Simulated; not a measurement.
# Pt, a composed functional: a self-consistent calculation at fixed positions

Program: an electronic-structure code (development build), plane waves with its own PAW datasets. The system is an isolated atom, molecule or cluster in a periodic box.

## Input

Lengths are in Å, energies in eV and positions fractional. Keys for the starting density, mixing and convergence are left out.

```yaml
crystal:
  lattice:
    - [10.624315, 0.0, 0.0]
    - [0.0, 10.624315, 0.0]
    - [0.0, 0.0, 10.624315]
  atoms:
    - { symbol: Pt, position: [0.5, 0.5, 0.5], spin: 2.0 }
kpoints:
  mp_grid: { grid: [1, 1, 1], shift: [0.0, 0.0, 0.0] }
magnetization:
  spin_polarized: true
scf:
  occupations: { method: gaussian, width: 0.1147 }
hamiltonian:
  pseudopotentials: { kind: paw }
  xc: { exchange: r2scan, correlation: pbe }
basis:
  ecutwfc: 500
```

## Result

- Free energy: -12528.9898 eV per cell, -12528.9898 eV per atom (its zero depends on the PAW datasets)
- Energy extrapolated to zero smearing: -12528.9898 eV per cell
- Valence electrons: 18
- k-points at the start of the run: 1 (the crystal's symmetry wasn't imposed)
- Spin: collinear
- Total spin moment of the cell: about 2.0 μB

Electrons near each atom are the smooth valence density's integral over a sphere (radii in Å: Pt 1.40). The spheres may overlap, only waves up to 11 Å⁻¹ are summed, and the values aren't ionic charges. The spin moments are the program's own, from other spheres that don't overlap.

| Atom | Electrons | Spin moment, μB |
|---|---|---|
| Pt 1 | 16.49 | 2.00 |

Long-wave Fourier components of the smooth valence density, as its integral over the cell times exp(-iG·r), in electrons:

| h k l | d, Å | Re | Im |
|---|---|---|---|
| 0 0 1 | 10.624 | -17.2 | 0.00 |
| 0 1 0 | 10.624 | -17.2 | 0.00 |
| 1 0 0 | 10.624 | -17.2 | 0.00 |
| 0 1 1 | 7.513 | 16.5 | 0.00 |
| 0 1 -1 | 7.513 | 16.3 | 0.00 |
| 1 0 1 | 7.513 | 16.5 | 0.00 |
| 1 0 -1 | 7.513 | 16.5 | 0.00 |
| 1 1 0 | 7.513 | 16.5 | 0.00 |
| 1 -1 0 | 7.513 | 16.5 | 0.00 |
| 1 1 1 | 6.134 | -15.9 | 0.00 |
| 1 1 -1 | 6.134 | -15.7 | 0.00 |
| 1 -1 1 | 6.134 | -15.7 | 0.00 |
| 1 -1 -1 | 6.134 | -15.8 | 0.00 |
| 0 0 2 | 5.312 | 15.1 | 0.00 |

This state isn't known to be the ground state.
